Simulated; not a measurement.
# GaBeGeSn, a composed functional: a self-consistent calculation at fixed positions

Program: an electronic-structure code (development build), plane waves with its own PAW datasets. The cell is a known structure type with other elements put in, at an estimated volume. It was generated, and needn't be a real material.

## Input

Lengths are in Å, energies in eV and positions fractional. Keys for the starting density, mixing and convergence are left out.

```yaml
crystal:
  lattice:
    - [2.115517, 3.664178, 0.0]
    - [-2.115517, 3.664178, 0.0]
    - [0.0, 0.0, 4.892155]
  atoms:
    - { symbol: Ga, position: [0.6667, 0.6666, 0.5652] }
    - { symbol: Be, position: [0.6667, 0.6666, 0.9293] }
    - { symbol: Ge, position: [0.3333, 0.3334, 0.4243] }
    - { symbol: Sn, position: [0.0, 0.0, 0.0] }
kpoints:
  mp_grid: { grid: [5, 5, 4], shift: [0.0, 0.0, 0.0] }
magnetization:
  spin_polarized: false
scf:
  occupations: { method: gaussian, width: 0.1046 }
  lower_state_search: "off"
hamiltonian:
  pseudopotentials: { kind: paw }
  xc: { exchange: { slater: 0.51, rpw86: 0.49 }, correlation: lyp }
basis:
  ecutwfc: 420
```

## Result

- Free energy: -14021.9417 eV per cell, -3505.4854 eV per atom (its zero depends on the PAW datasets)
- Energy extrapolated to zero smearing: -14021.9349 eV per cell
- Valence electrons: 43
- k-points at the start of the run: 33
- Spin: not polarised

Electrons near each atom are the smooth valence density's integral over a sphere (radii in Å: Ga 1.40, Be 1.31, Ge 1.40, Sn 1.40). The spheres may overlap, only waves up to 11 Å⁻¹ are summed, and the values aren't ionic charges.

| Atom | Electrons |
|---|---|
| Ga 1 | 12.45 |
| Be 2 | 2.45 |
| Ge 3 | 12.87 |
| Sn 4 | 12.35 |

Long-wave Fourier components of the smooth valence density, as its integral over the cell times exp(-iG·r), in electrons:

| h k l | d, Å | Re | Im |
|---|---|---|---|
| 0 0 1 | 4.892 | -8.49 | -0.41 |
| 0 1 0 | 3.664 | -1.36 | 0.24 |
| 1 1 0 | 3.664 | -1.35 | -0.24 |
| 1 0 0 | 3.664 | -1.35 | 0.24 |
| 0 1 1 | 2.933 | 8.95 | 0.88 |
| 0 1 -1 | 2.933 | 23.3 | 0.41 |
| 1 1 1 | 2.933 | 23.3 | -0.41 |
| 1 1 -1 | 2.933 | 8.94 | -0.88 |
| 1 0 1 | 2.933 | 8.94 | 0.88 |
| 1 0 -1 | 2.933 | 23.3 | 0.41 |
| 0 0 2 | 2.446 | 17.3 | 1.39 |
| 1 2 0 | 2.115 | 20.4 | 0.00 |
| 1 -1 0 | 2.115 | 20.4 | 0.00 |
| 2 1 0 | 2.115 | 20.4 | 0.00 |

This state isn't known to be the ground state.
